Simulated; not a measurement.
# S4Na6Au2, r2SCAN: a self-consistent calculation at fixed positions

Program: an electronic-structure code (development build), plane waves with its own PAW datasets. The cell is disordered. It was generated, and needn't be a real material.

## Input

Lengths are in Å, energies in eV and positions fractional. Keys for the starting density, mixing and convergence are left out.

```yaml
crystal:
  lattice:
    - [6.19051, -0.556394, 0.341915]
    - [1.191495, 6.181657, -1.275945]
    - [0.593082, -0.696708, 7.488651]
  atoms:
    - { symbol: S, position: [0.464423, 0.172367, 0.697017] }
    - { symbol: S, position: [0.929647, 0.496501, 0.549407] }
    - { symbol: S, position: [0.271659, 0.500576, 0.667459] }
    - { symbol: S, position: [0.129543, 0.038357, 0.982086] }
    - { symbol: Na, position: [0.612327, 0.852403, 0.857756] }
    - { symbol: Na, position: [0.254737, 0.154796, 0.335523] }
    - { symbol: Na, position: [0.842528, 0.888865, 0.462255] }
    - { symbol: Na, position: [0.751893, 0.24824, 0.251043] }
    - { symbol: Na, position: [0.401283, 0.524207, 0.10471] }
    - { symbol: Na, position: [0.854457, 0.278218, 0.823832] }
    - { symbol: Au, position: [0.376052, 0.795476, 0.502672] }
    - { symbol: Au, position: [0.962816, 0.702657, 0.047903] }
kpoints:
  mp_grid: { grid: [3, 3, 3], shift: [0.5, 0.5, 0.0] }
magnetization:
  spin_polarized: false
scf:
  occupations: { method: fermi_dirac }
  lower_state_search: "off"
hamiltonian:
  pseudopotentials: { kind: paw }
  xc: r2scan
basis:
  ecutwfc: 500
```

## Result

- Free energy: -38885.8691 eV per cell, -3240.4891 eV per atom (its zero depends on the PAW datasets)
- Energy extrapolated to zero smearing: -38885.8004 eV per cell
- Valence electrons: 116
- k-points at the start of the run: 14
- Spin: not polarised

Electrons near each atom are the smooth valence density's integral over a sphere (radii in Å: S 1.32, Na 1.40, Au 1.40). The spheres may overlap, only waves up to 11 Å⁻¹ are summed, and the values aren't ionic charges.

| Atom | Electrons |
|---|---|
| S 1 | 5.23 |
| S 2 | 5.21 |
| S 3 | 5.13 |
| S 4 | 5.19 |
| Na 5 | 8.24 |
| Na 6 | 8.28 |
| Na 7 | 8.27 |
| Na 8 | 8.22 |
| Na 9 | 8.21 |
| Na 10 | 8.31 |
| Au 11 | 17.77 |
| Au 12 | 17.76 |

Long-wave Fourier components of the smooth valence density, as the integral over the cell of the density times exp(-iG·r), in electrons:

| h k l | d, Å | Re | Im |
|---|---|---|---|
| 0 0 1 | 7.153 | -1.73 | -1.73 |
| 0 1 0 | 6.128 | 3.26 | 16.8 |
| 1 0 0 | 6.109 | 3.55 | -1.68 |
| 0 1 -1 | 5.501 | -9.45 | -1.12 |
| 1 0 1 | 5.098 | 12.9 | 6.49 |
| 1 1 0 | 4.644 | 0.12 | 0.68 |
| 1 0 -1 | 4.295 | 19.3 | 16.2 |
| 1 -1 1 | 4.116 | -1.48 | -21.3 |
| 0 1 1 | 4.106 | -11.8 | 0.28 |
| 1 -1 0 | 4.066 | -9.53 | 2.63 |
| 1 1 -1 | 4.061 | -6.32 | 21.5 |
| 1 1 1 | 3.748 | 3.97 | 6.40 |
| 0 0 2 | 3.576 | 18.2 | 1.19 |
| 0 1 -2 | 3.568 | -7.85 | 19.3 |

This state isn't known to be the ground state.
